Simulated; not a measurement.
# BaB2O5Cu, a composed functional: a self-consistent calculation at fixed positions

Program: an electronic-structure code (development build), plane waves with its own PAW datasets. The cell is strained, with displaced atoms. It was generated, and needn't be a real material.

## Input

Lengths are in Å, energies in eV and positions fractional. Keys for the starting density, mixing and convergence are left out.

```yaml
crystal:
  lattice:
    - [3.275834, 4.636128, 0.029233]
    - [3.274158, -4.634942, 0.005986]
    - [0.407544, -0.009937, -3.958586]
  atoms:
    - { symbol: Ba, position: [0.001619, 0.003169, 0.995272] }
    - { symbol: B, position: [0.489387, 0.869535, 0.603784] }
    - { symbol: B, position: [0.1243, 0.509827, 0.399682] }
    - { symbol: O, position: [0.235389, 0.763395, 0.493034] }
    - { symbol: O, position: [0.539153, 0.085774, 0.754816] }
    - { symbol: O, position: [0.914548, 0.459374, 0.241695] }
    - { symbol: O, position: [0.66239, 0.758858, 0.533146] }
    - { symbol: O, position: [0.23993, 0.336519, 0.465851] }
    - { symbol: Cu, position: [0.591126, 0.409798, 0.497993] }
kpoints:
  mp_grid: { grid: [4, 4, 5], shift: [0.5, 0.5, 0.0] }
magnetization:
  spin_polarized: false
scf:
  occupations: { method: fermi_dirac, width: 0.0506 }
  lower_state_search: "off"
hamiltonian:
  pseudopotentials: { kind: paw }
  xc:
    exchange: { pbe: { weight: 1.0, kappa: 1.118, mu: 0.2575 } }
    correlation: lda
basis:
  ecutwfc: 420
```

## Result

- Free energy: -15963.6951 eV per cell, -1773.7439 eV per atom (its zero depends on the PAW datasets)
- Energy extrapolated to zero smearing: -15963.6668 eV per cell
- Valence electrons: 65
- k-points at the start of the run: 40
- Spin: not polarised

Electrons near each atom are the smooth valence density's integral over a sphere (radii in Å: Ba 1.40, B 1.15, O 0.95, Cu 1.40). The spheres may overlap, only waves up to 11 Å⁻¹ are summed, and the values aren't ionic charges.

| Atom | Electrons |
|---|---|
| Ba 1 | 7.37 |
| B 2 | 5.21 |
| B 3 | 5.32 |
| O 4 | 5.98 |
| O 5 | 5.90 |
| O 6 | 5.92 |
| O 7 | 5.93 |
| O 8 | 5.92 |
| Cu 9 | 19.01 |

Long-wave Fourier components of the smooth valence density, as the integral over the cell of the density times exp(-iG·r), in electrons:

| h k l | d, Å | Re | Im |
|---|---|---|---|
| 1 0 0 | 5.335 | -10.9 | 5.49 |
| 0 1 0 | 5.331 | -11.1 | -5.64 |
| 1 -1 0 | 4.636 | 3.31 | -10.4 |
| 0 0 1 | 3.961 | -28.4 | -0.28 |
| 0 1 1 | 3.312 | 17.7 | 12.6 |
| 1 0 1 | 3.303 | 17.6 | -12.2 |
| 1 1 0 | 3.260 | 6.77 | -0.29 |
| 1 0 -1 | 3.070 | 19.0 | 8.34 |
| 0 1 -1 | 3.061 | 18.8 | -8.93 |
| 1 -1 -1 | 3.019 | -4.31 | 7.25 |
| 1 -1 1 | 3.004 | -4.65 | 7.69 |
| 2 -1 0 | 2.793 | 4.59 | 13.8 |
| 1 -2 0 | 2.792 | 4.66 | 13.8 |
| 2 0 0 | 2.667 | 4.82 | -16.8 |

This state isn't known to be the ground state.
